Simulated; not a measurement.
# Pb2Ti2O6, PBE +U: a self-consistent calculation at fixed positions

Program: an electronic-structure code (development build), plane waves with its own PAW datasets. The cell matches entry 2107524 of the Crystallography Open Database, at 0.965 times its volume per atom.

## Input

Lengths are in Å, energies in eV and positions fractional. Keys for the starting density, mixing and convergence are left out.

```yaml
crystal:
  lattice:
    - [3.87487279, 0.0, 4.0541342]
    - [0.0, 3.87487279, 0.0]
    - [3.87487279, 0.0, -4.0541342]
  atoms:
    - { symbol: Pb, position: [0.0, 0.0, 0.0] }
    - { symbol: Pb, position: [0.5, 0.0, 0.5] }
    - { symbol: Ti, position: [0.01625, 0.5, 0.48375] }
    - { symbol: Ti, position: [0.51625, 0.5, 0.98375] }
    - { symbol: O, position: [0.298, 0.5, 0.202] }
    - { symbol: O, position: [0.798, 0.5, 0.702] }
    - { symbol: O, position: [0.048, 0.0, 0.452] }
    - { symbol: O, position: [0.548, 0.0, 0.952] }
    - { symbol: O, position: [0.298, 0.5, 0.702] }
    - { symbol: O, position: [0.798, 0.5, 0.202] }
kpoints:
  mp_grid: { grid: [3, 5, 3], shift: [0.5, 0.0, 0.5] }
magnetization:
  spin_polarized: true
scf:
  occupations: { method: fermi_dirac, width: 0.018 }
hamiltonian:
  pseudopotentials: { kind: paw }
  xc: pbe
  hubbard:
    projectors: all-electron-ortho-atomic
    sites: [{ species: Ti, l: d, u: 7.36, j: 0.52 }]
basis:
  ecutwfc: 420
```

## Result

- Free energy: -32213.2010 eV per cell, -3221.3201 eV per atom (its zero depends on the PAW datasets)
- Energy extrapolated to zero smearing: -32213.2010 eV per cell
- Valence electrons: 88
- k-points at the start of the run: 12
- Spin: collinear, with every site's spin moment under 0.01 μB

Electrons near each atom are the smooth valence density's integral over a sphere (radii in Å: Pb 1.40, Ti 1.40, O 0.95). The spheres may overlap, only waves up to 11 Å⁻¹ are summed, and the values aren't ionic charges.

| Atom | Electrons |
|---|---|
| Pb 1 | 11.86 |
| Pb 2 | 11.86 |
| Ti 3 | 12.04 |
| Ti 4 | 12.04 |
| O 5 | 5.76 |
| O 6 | 5.76 |
| O 7 | 5.77 |
| O 8 | 5.77 |
| O 9 | 5.77 |
| O 10 | 5.77 |

Long-wave Fourier components of the smooth valence density, as its integral over the cell times exp(-iG·r), in electrons:

| h k l | d, Å | Re | Im |
|---|---|---|---|
| 1 0 -1 | 4.054 | -6.35 | 9.26 |
| 0 1 0 | 3.875 | -8.47 | 0.00 |
| 1 0 1 | 3.875 | -8.47 | 0.00 |
| 0 0 2 | 2.801 | 19.9 | -2.19 |
| 1 1 -1 | 2.801 | 19.9 | 2.19 |
| 1 -1 -1 | 2.801 | 19.9 | 2.19 |
| 2 0 0 | 2.801 | 19.9 | 2.19 |
| 1 1 1 | 2.740 | 18.1 | 0.00 |
| 1 -1 1 | 2.740 | 18.1 | 0.00 |
| 0 1 2 | 2.270 | 17.5 | 10.1 |
| 0 1 -2 | 2.270 | 17.5 | -10.1 |
| 2 1 0 | 2.270 | 17.5 | -10.1 |
| 2 -1 0 | 2.270 | 17.5 | -10.1 |
| 2 0 -2 | 2.027 | 24.2 | -21.4 |

This state isn't known to be the ground state.
